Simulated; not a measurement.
# Rh2BaB2, ωPBEh: a self-consistent calculation at fixed positions

Program: an electronic-structure code (development build), plane waves with its own PAW datasets. The cell is strained, with displaced atoms. It was generated, and needn't be a real material.

## Input

Lengths are in Å, energies in eV and positions fractional. Keys for the starting density, mixing and convergence are left out.

```yaml
crystal:
  lattice:
    - [-0.081482, 3.693987, 0.043825]
    - [3.871008, -0.081482, -0.088129]
    - [2.021386, 1.743285, -5.508503]
  atoms:
    - { symbol: Rh, position: [0.750786, 0.243852, 0.537587] }
    - { symbol: Rh, position: [0.314116, 0.703446, 0.532678] }
    - { symbol: Ba, position: [0.05627, 0.017671, 0.967289] }
    - { symbol: B, position: [0.347141, 0.388006, 0.3537] }
    - { symbol: B, position: [0.699237, 0.651477, 0.656955] }
kpoints:
  mp_grid: { grid: [3, 3, 2], shift: [0, 0, 0] }
magnetization:
  spin_polarized: false
scf:
  occupations: { method: methfessel_paxton, width: 0.017 }
hamiltonian:
  pseudopotentials: { kind: paw }
  xc: wpbeh
basis:
  ecutwfc: 420
```

## Result

The hybrid ran on the mesh above. Its free energy and density were then corrected to a 5×5×4 mesh, by adding the change that a PBE run showed between the two meshes.

- Free energy: -19067.7204 eV per cell, -3813.5441 eV per atom (its zero depends on the PAW datasets)
- Valence electrons: 50
- k-points at the start of the run: 10
- Spin: not polarised

Electrons near each atom are the smooth valence density's integral over a sphere (radii in Å: Rh 1.40, Ba 1.40, B 1.15). The spheres may overlap, only waves up to 11 Å⁻¹ are summed, and the values aren't ionic charges.

| Atom | Electrons |
|---|---|
| Rh 1 | 17.06 |
| Rh 2 | 17.26 |
| Ba 3 | 7.48 |
| B 4 | 3.10 |
| B 5 | 3.70 |

Long-wave Fourier components of the smooth valence density, as its integral over the cell times exp(-iG·r), in electrons:

| h k l | d, Å | Re | Im |
|---|---|---|---|
| 0 0 1 | 5.481 | -24.6 | 7.96 |
| 0 1 1 | 3.698 | 7.57 | 0.37 |
| 0 1 0 | 3.595 | -0.91 | -0.73 |
| 1 0 0 | 3.521 | -2.06 | -0.32 |
| 1 0 1 | 3.475 | 6.76 | -2.21 |
| 0 0 2 | 2.740 | 19.4 | -7.37 |
| 1 -1 0 | 2.728 | -12.4 | 6.08 |
| 0 1 2 | 2.717 | 1.72 | 1.33 |
| 1 0 -1 | 2.626 | 8.28 | -1.52 |
| 1 1 1 | 2.615 | -13.7 | 3.57 |
| 0 1 -1 | 2.598 | 6.37 | -0.14 |
| 1 0 2 | 2.569 | 1.88 | 1.61 |
| 1 -1 -1 | 2.490 | 17.2 | -3.51 |
| 1 -1 1 | 2.397 | 14.9 | -9.13 |

This state isn't known to be the ground state.
